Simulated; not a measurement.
# CoI4, PBE: a self-consistent calculation at fixed positions

Program: an electronic-structure code (development build), plane waves with its own PAW datasets. The system is an isolated atom, molecule or cluster in a periodic box.

## Input

Lengths are in Å, energies in eV and positions fractional. Keys for the starting density, mixing and convergence are left out.

```yaml
crystal:
  lattice:
    - [14.105853, 0.0, 0.0]
    - [0.0, 14.156725, 0.0]
    - [0.0, 0.0, 14.020518]
  atoms:
    - { symbol: Co, position: [0.499919878, 0.476397967, 0.540434118], spin: 3 }
    - { symbol: I, position: [0.358740622, 0.3574515, 0.561863196] }
    - { symbol: I, position: [0.641259378, 0.427463514, 0.639075933] }
    - { symbol: I, position: [0.454165238, 0.6425485, 0.576424171] }
    - { symbol: I, position: [0.549992066, 0.464998536, 0.360924067] }
kpoints:
  mp_grid: { grid: [1, 1, 1], shift: [0.0, 0.0, 0.0] }
magnetization:
  spin_polarized: true
scf:
  occupations: { method: fermi_dirac, width: 0.0677 }
hamiltonian:
  pseudopotentials: { kind: paw }
  xc: pbe
basis:
  ecutwfc: 420
```

## Result

- Free energy: -35177.1632 eV per cell, -7035.4326 eV per atom (its zero depends on the PAW datasets)
- Energy extrapolated to zero smearing: -35177.1380 eV per cell
- Valence electrons: 85
- k-points at the start of the run: 1
- Spin: collinear
- Total spin moment of the cell: about 5.0 μB

Electrons near each atom are the smooth valence density's integral over a sphere (radii in Å: Co 1.39, I 1.40). The spheres may overlap, only waves up to 11 Å⁻¹ are summed, and the values aren't ionic charges. The spin moments are the program's own, from other spheres that don't overlap.

| Atom | Electrons | Spin moment, μB |
|---|---|---|
| Co 1 | 16.23 | 2.58 |
| I 2 | 15.01 | 0.29 |
| I 3 | 15.03 | 0.27 |
| I 4 | 15.04 | 0.26 |
| I 5 | 15.01 | 0.30 |

Long-wave Fourier components of the smooth valence density, as its integral over the cell times exp(-iG·r), in electrons:

| h k l | d, Å | Re | Im |
|---|---|---|---|
| 0 1 0 | 14.157 | -68.1 | -13.4 |
| 1 0 0 | 14.106 | -69.1 | 0.39 |
| 0 0 1 | 14.021 | -67.3 | 18.0 |
| 1 1 0 | 9.992 | 56.6 | 0.79 |
| 1 -1 0 | 9.992 | 55.8 | -11.5 |
| 0 1 1 | 9.962 | 55.5 | -1.92 |
| 0 1 -1 | 9.962 | 50.9 | 21.2 |
| 1 0 1 | 9.944 | 56.3 | -6.75 |
| 1 0 -1 | 9.944 | 54.1 | 15.5 |
| 1 1 1 | 8.137 | -41.3 | 4.20 |
| 1 1 -1 | 8.137 | -44.4 | -11.1 |
| 1 -1 1 | 8.137 | -46.5 | 9.55 |
| 1 -1 -1 | 8.137 | -45.6 | -0.58 |
| 0 2 0 | 7.078 | 31.6 | 23.1 |

This state isn't known to be the ground state.
